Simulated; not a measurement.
# O8Lu2V2, LDA with spin-orbit coupling: a self-consistent calculation at fixed positions

Program: an electronic-structure code (development build), plane waves with its own PAW datasets. The cell matches entry 1527817 of the Crystallography Open Database, at 1.000 times its volume per atom.

## Input

Lengths are in Å, energies in eV and positions fractional. Keys for the starting density, mixing and convergence are left out.

```yaml
crystal:
  lattice:
    - [-3.505, 3.505, 3.095]
    - [3.505, -3.505, 3.095]
    - [3.505, 3.505, -3.095]
  atoms:
    - { symbol: O, position: [0.54, 0.35, 0.19] }
    - { symbol: O, position: [0.1, 0.41, 0.31] }
    - { symbol: O, position: [0.16, 0.35, 0.81] }
    - { symbol: O, position: [0.1, 0.79, 0.69] }
    - { symbol: O, position: [0.21, 0.9, 0.31] }
    - { symbol: O, position: [0.65, 0.46, 0.81] }
    - { symbol: O, position: [0.59, 0.9, 0.69] }
    - { symbol: O, position: [0.65, 0.84, 0.19] }
    - { symbol: Lu, position: [0.0, 0.0, 0.0] }
    - { symbol: Lu, position: [0.75, 0.25, 0.5] }
    - { symbol: V, position: [0.5, 0.5, 0.0] }
    - { symbol: V, position: [0.25, 0.75, 0.5] }
kpoints:
  mp_grid: { grid: [4, 4, 4], shift: [0.0, 0.0, 0.0] }
magnetization:
  noncollinear: true
  spin_orbit: true
scf:
  occupations: { method: fermi_dirac }
hamiltonian:
  pseudopotentials: { kind: paw_fr }
  xc: lda
basis:
  ecutwfc: 420
```

## Result

- Free energy: -39196.1657 eV per cell, -3266.3471 eV per atom (its zero depends on the PAW datasets)
- Energy extrapolated to zero smearing: -39196.1657 eV per cell
- Valence electrons: 124
- k-points at the start of the run: 13
- Spin: spinor wavefunctions, with every site's spin moment under 0.01 μB

Electrons near each atom are the smooth valence density's integral over a sphere (radii in Å: O 0.95, Lu 1.40, V 1.40). The spheres may overlap, only waves up to 11 Å⁻¹ are summed, and the values aren't ionic charges.

| Atom | Electrons |
|---|---|
| O 1 | 5.80 |
| O 2 | 5.80 |
| O 3 | 5.80 |
| O 4 | 5.80 |
| O 5 | 5.80 |
| O 6 | 5.80 |
| O 7 | 5.80 |
| O 8 | 5.80 |
| Lu 9 | 22.89 |
| Lu 10 | 22.89 |
| V 11 | 16.29 |
| V 12 | 16.29 |

Long-wave Fourier components of the smooth valence density, as its integral over the cell times exp(-iG·r), in electrons:

| h k l | d, Å | Re | Im |
|---|---|---|---|
| 0 1 0 | 4.640 | 7.19 | -7.19 |
| 0 1 -1 | 4.640 | 7.19 | 7.19 |
| 1 0 0 | 4.640 | 7.19 | 7.19 |
| 1 0 -1 | 4.640 | 7.19 | -7.19 |
| 1 -1 -1 | 3.505 | 60.4 | 0.00 |
| 1 -1 1 | 3.505 | 60.4 | 0.00 |
| 0 1 1 | 2.797 | 2.91 | 2.91 |
| 0 1 -2 | 2.797 | 2.91 | -2.91 |
| 1 0 1 | 2.797 | 2.91 | -2.91 |
| 1 0 -2 | 2.797 | 2.91 | 2.91 |
| 1 -2 0 | 2.797 | 2.91 | -2.91 |
| 1 -2 1 | 2.797 | 2.91 | 2.91 |
| 2 -1 0 | 2.797 | 2.91 | -2.91 |
| 2 -1 -1 | 2.797 | 2.91 | 2.91 |

This state isn't known to be the ground state.
